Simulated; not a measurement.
# Ag2Cd4Ga2S8, r2SCAN: a self-consistent calculation at fixed positions

Program: an electronic-structure code (development build), plane waves with its own PAW datasets. The cell matches entry 2205826 of the Crystallography Open Database, at 1.042 times its volume per atom.

## Input

Lengths are in Å, energies in eV and positions fractional. Keys for the starting density, mixing and convergence are left out.

```yaml
crystal:
  lattice:
    - [8.251319, 0.0, 0.0]
    - [0.0, 7.034733, 0.0]
    - [0.0, 0.0, 6.692089]
  atoms:
    - { symbol: Ag, position: [0.0, 0.33896, 0.50805] }
    - { symbol: Ag, position: [0.5, 0.66104, 0.00805] }
    - { symbol: Cd, position: [0.25226, 0.82638, 0.51089] }
    - { symbol: Cd, position: [0.24774, 0.17362, 0.01089] }
    - { symbol: Cd, position: [0.74774, 0.82638, 0.51089] }
    - { symbol: Cd, position: [0.75226, 0.17362, 0.01089] }
    - { symbol: Ga, position: [0.5, 0.32571, 0.50781] }
    - { symbol: Ga, position: [0.0, 0.67429, 0.00781] }
    - { symbol: S, position: [0.26431, 0.1725, 0.3949] }
    - { symbol: S, position: [0.23569, 0.8275, 0.8949] }
    - { symbol: S, position: [0.73569, 0.1725, 0.3949] }
    - { symbol: S, position: [0.76431, 0.8275, 0.8949] }
    - { symbol: S, position: [0.0, 0.6778, 0.3619] }
    - { symbol: S, position: [0.5, 0.3222, 0.8619] }
    - { symbol: S, position: [0.5, 0.6394, 0.3949] }
    - { symbol: S, position: [0.0, 0.3606, 0.8949] }
kpoints:
  mp_grid: { grid: [2, 3, 3], shift: [0.5, 0.5, 0.0] }
magnetization:
  spin_polarized: false
scf:
  occupations: { method: cold, width: 0.2793 }
  lower_state_search: "off"
hamiltonian:
  pseudopotentials: { kind: paw }
  xc: r2scan
basis:
  ecutwfc: 500
```

## Result

- Free energy: -63119.0857 eV per cell, -3944.9429 eV per atom (its zero depends on the PAW datasets)
- Energy extrapolated to zero smearing: -63119.0857 eV per cell
- Valence electrons: 192
- k-points at the start of the run: 4
- Spin: not polarised

Electrons near each atom are the smooth valence density's integral over a sphere (radii in Å: Ag 1.40, Cd 1.40, Ga 1.40, S 1.32). The spheres may overlap, only waves up to 11 Å⁻¹ are summed, and the values aren't ionic charges.

| Atom | Electrons |
|---|---|
| Ag 1 | 18.01 |
| Ag 2 | 18.01 |
| Cd 3 | 18.70 |
| Cd 4 | 18.70 |
| Cd 5 | 18.70 |
| Cd 6 | 18.70 |
| Ga 7 | 12.09 |
| Ga 8 | 12.09 |
| S 9 | 5.37 |
| S 10 | 5.37 |
| S 11 | 5.37 |
| S 12 | 5.37 |
| S 13 | 5.39 |
| S 14 | 5.39 |
| S 15 | 5.38 |
| S 16 | 5.38 |

Long-wave Fourier components of the smooth valence density, as its integral over the cell times exp(-iG·r), in electrons:

| h k l | d, Å | Re | Im |
|---|---|---|---|
| 0 1 0 | 7.035 | 2.88 | 0.00 |
| 1 1 0 | 5.353 | 0.00 | -6.22 |
| 1 -1 0 | 5.353 | 0.00 | 6.22 |
| 1 0 1 | 5.198 | -6.90 | 0.13 |
| 1 0 -1 | 5.198 | -6.90 | -0.13 |
| 0 1 1 | 4.849 | -1.08 | -11.0 |
| 0 1 -1 | 4.849 | 1.08 | -11.0 |
| 1 1 1 | 4.180 | 5.77 | -0.36 |
| 1 1 -1 | 4.180 | 5.77 | 0.36 |
| 1 -1 1 | 4.180 | 5.77 | -0.36 |
| 1 -1 -1 | 4.180 | 5.77 | 0.36 |
| 2 0 0 | 4.126 | -12.3 | 0.00 |
| 2 1 0 | 3.559 | -64.8 | 0.00 |
| 2 -1 0 | 3.559 | -64.8 | 0.00 |

This state isn't known to be the ground state.
